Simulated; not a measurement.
# Pb2Mn2O6, PBE +U: a self-consistent calculation at fixed positions

Program: an electronic-structure code (development build), plane waves with its own PAW datasets. The cell is a known structure type with other elements put in, at an estimated volume. It was generated, and needn't be a real material.

## Input

Lengths are in Å, energies in eV and positions fractional. Keys for the starting density, mixing and convergence are left out.

```yaml
crystal:
  lattice:
    - [3.82814206, 3.82814206, 0.0]
    - [3.82814206, -3.82814206, 0.0]
    - [0.0, 0.0, 4.70659372]
  symmetry: { detect: false, time_reversal: true }
  atoms:
    - { symbol: Pb, position: [0.0, 0.0, 0.0] }
    - { symbol: Pb, position: [0.5, 0.5, 0.0] }
    - { symbol: Mn, position: [0.0, 0.5, 0.5668], spin: 4.5 }
    - { symbol: Mn, position: [0.5, 0.0, 0.5668], spin: -4.5 }
    - { symbol: O, position: [0.0, 0.5, 0.2102] }
    - { symbol: O, position: [0.5, 0.0, 0.2102] }
    - { symbol: O, position: [0.25, 0.25, 0.6889] }
    - { symbol: O, position: [0.75, 0.75, 0.6889] }
    - { symbol: O, position: [0.25, 0.75, 0.6889] }
    - { symbol: O, position: [0.75, 0.25, 0.6889] }
kpoints:
  mp_grid: { grid: [4, 4, 4], shift: [0.5, 0.5, 0.5] }
magnetization:
  spin_polarized: true
scf:
  occupations: { method: fermi_dirac }
  lower_state_search: standard
hamiltonian:
  pseudopotentials: { kind: paw }
  xc: pbe
  hubbard:
    projectors: all-electron-ortho-atomic
    sites: [{ species: Mn, l: d, u_eff: 3.72 }]
basis:
  ecutwfc: 420
```

## Result

- Free energy: -35008.6415 eV per cell, -3500.8641 eV per atom (its zero depends on the PAW datasets)
- Energy extrapolated to zero smearing: -35008.5963 eV per cell
- Valence electrons: 94
- k-points at the start of the run: 32
- Spin: collinear
- Total spin moment of the cell: about -6.0 μB

Electrons near each atom are the smooth valence density's integral over a sphere (radii in Å: Pb 1.40, Mn 1.40, O 0.95). The spheres may overlap, only waves up to 11 Å⁻¹ are summed, and the values aren't ionic charges. The spin moments are the program's own, from other spheres that don't overlap.

| Atom | Electrons | Spin moment, μB |
|---|---|---|
| Pb 1 | 11.88 | 0.01 |
| Pb 2 | 11.88 | 0.01 |
| Mn 3 | 15.39 | -2.67 |
| Mn 4 | 15.39 | -2.67 |
| O 5 | 5.65 | 0.08 |
| O 6 | 5.65 | 0.08 |
| O 7 | 5.64 | 0.14 |
| O 8 | 5.64 | 0.14 |
| O 9 | 5.64 | 0.14 |
| O 10 | 5.64 | 0.14 |

Long-wave Fourier components of the smooth valence density, as the integral over the cell of the density times exp(-iG·r), in electrons:

| h k l | d, Å | Re | Im |
|---|---|---|---|
| 0 0 1 | 4.707 | -7.37 | 19.5 |
| 1 1 0 | 3.828 | -14.7 | 0.00 |
| 1 -1 0 | 3.828 | -14.7 | 0.00 |
| 1 1 1 | 2.970 | 31.1 | 0.37 |
| 1 1 -1 | 2.970 | 31.1 | -0.37 |
| 1 -1 1 | 2.970 | 31.1 | 0.37 |
| 1 -1 -1 | 2.970 | 31.1 | -0.37 |
| 0 2 0 | 2.707 | 24.0 | 0.00 |
| 2 0 0 | 2.707 | 24.0 | 0.00 |
| 0 0 2 | 2.353 | 5.61 | -26.8 |
| 0 2 1 | 2.346 | 2.60 | -13.7 |
| 0 2 -1 | 2.346 | 2.60 | 13.7 |
| 2 0 1 | 2.346 | 2.60 | -13.7 |
| 2 0 -1 | 2.346 | 2.60 | 13.7 |

This state isn't known to be the ground state.
